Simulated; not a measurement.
# B3N6LiSr4, a composed functional: a self-consistent calculation at fixed positions

Program: an electronic-structure code (development build), plane waves with its own PAW datasets. The cell is strained, with displaced atoms. It was generated, and needn't be a real material.

## Input

Lengths are in Å, energies in eV and positions fractional. Keys for the starting density, mixing and convergence are left out.

```yaml
crystal:
  lattice:
    - [-3.725754, 3.724361, 3.656859]
    - [3.733089, -3.824917, 3.764749]
    - [3.610384, 3.709547, -3.757415]
  atoms:
    - { symbol: B, position: [0.00363, 0.50355, 0.503521] }
    - { symbol: B, position: [0.494966, 0.995574, 0.495682] }
    - { symbol: B, position: [0.496671, 0.495716, 0.001466] }
    - { symbol: "N", position: [0.001106, 0.317412, 0.316158] }
    - { symbol: "N", position: [0.317234, 0.005287, 0.324568] }
    - { symbol: "N", position: [0.998418, 0.679931, 0.684295] }
    - { symbol: "N", position: [0.681385, 0.001239, 0.685007] }
    - { symbol: "N", position: [0.315198, 0.312982, 0.998926] }
    - { symbol: "N", position: [0.684999, 0.682166, 0.008334] }
    - { symbol: Li, position: [0.002939, 0.004632, 0.998159] }
    - { symbol: Sr, position: [0.501842, 0.501226, 0.505529] }
    - { symbol: Sr, position: [0.502455, 0.000243, 0.000243] }
    - { symbol: Sr, position: [0.994487, 0.995555, 0.493126] }
    - { symbol: Sr, position: [0.998773, 0.500786, 0.99974] }
kpoints:
  mp_grid: { grid: [4, 4, 4], shift: [0.5, 0.0, 0.0] }
magnetization:
  spin_polarized: false
scf:
  occupations: { method: fermi_dirac }
  lower_state_search: "off"
hamiltonian:
  pseudopotentials: { kind: paw }
  xc:
    exchange: { pbe: { weight: 1.0, kappa: 0.754, mu: 0.2153 } }
    correlation: lda
basis:
  ecutwfc: 420
```

## Result

- Free energy: -17378.6786 eV per cell, -1241.3342 eV per atom (its zero depends on the PAW datasets)
- Energy extrapolated to zero smearing: -17378.6786 eV per cell
- Valence electrons: 82
- k-points at the start of the run: 32
- Spin: not polarised

Electrons near each atom are the smooth valence density's integral over a sphere (radii in Å: B 1.15, N 1.02, Li 1.40, Sr 1.40). The spheres may overlap, only waves up to 11 Å⁻¹ are summed, and the values aren't ionic charges.

| Atom | Electrons |
|---|---|
| B 1 | 4.44 |
| B 2 | 4.37 |
| B 3 | 4.38 |
| N 4 | 5.11 |
| N 5 | 5.15 |
| N 6 | 5.15 |
| N 7 | 5.10 |
| N 8 | 5.14 |
| N 9 | 5.12 |
| Li 10 | 2.79 |
| Sr 11 | 8.12 |
| Sr 12 | 8.12 |
| Sr 13 | 8.13 |
| Sr 14 | 8.11 |

Long-wave Fourier components of the smooth valence density, as its integral over the cell times exp(-iG·r), in electrons:

| h k l | d, Å | Re | Im |
|---|---|---|---|
| 0 1 -1 | 5.322 | 1.76 | 0.08 |
| 1 -1 0 | 5.305 | 2.02 | -0.17 |
| 0 1 0 | 5.222 | 1.95 | -0.02 |
| 1 0 -1 | 5.215 | 1.94 | 0.48 |
| 1 0 0 | 5.180 | 2.02 | 0.30 |
| 0 0 1 | 5.142 | 1.87 | -0.15 |
| 1 -1 1 | 3.715 | -5.07 | -0.39 |
| 1 1 -1 | 3.710 | -5.09 | -0.13 |
| 1 -1 -1 | 3.670 | -5.12 | 0.57 |
| 1 -2 1 | 3.088 | -10.8 | 0.22 |
| 0 2 -1 | 3.070 | -10.5 | -0.55 |
| 1 -2 0 | 3.055 | -10.1 | 0.23 |
| 1 1 -2 | 3.034 | -9.98 | -0.32 |
| 2 -1 0 | 3.030 | -10.2 | 0.00 |

This state isn't known to be the ground state.
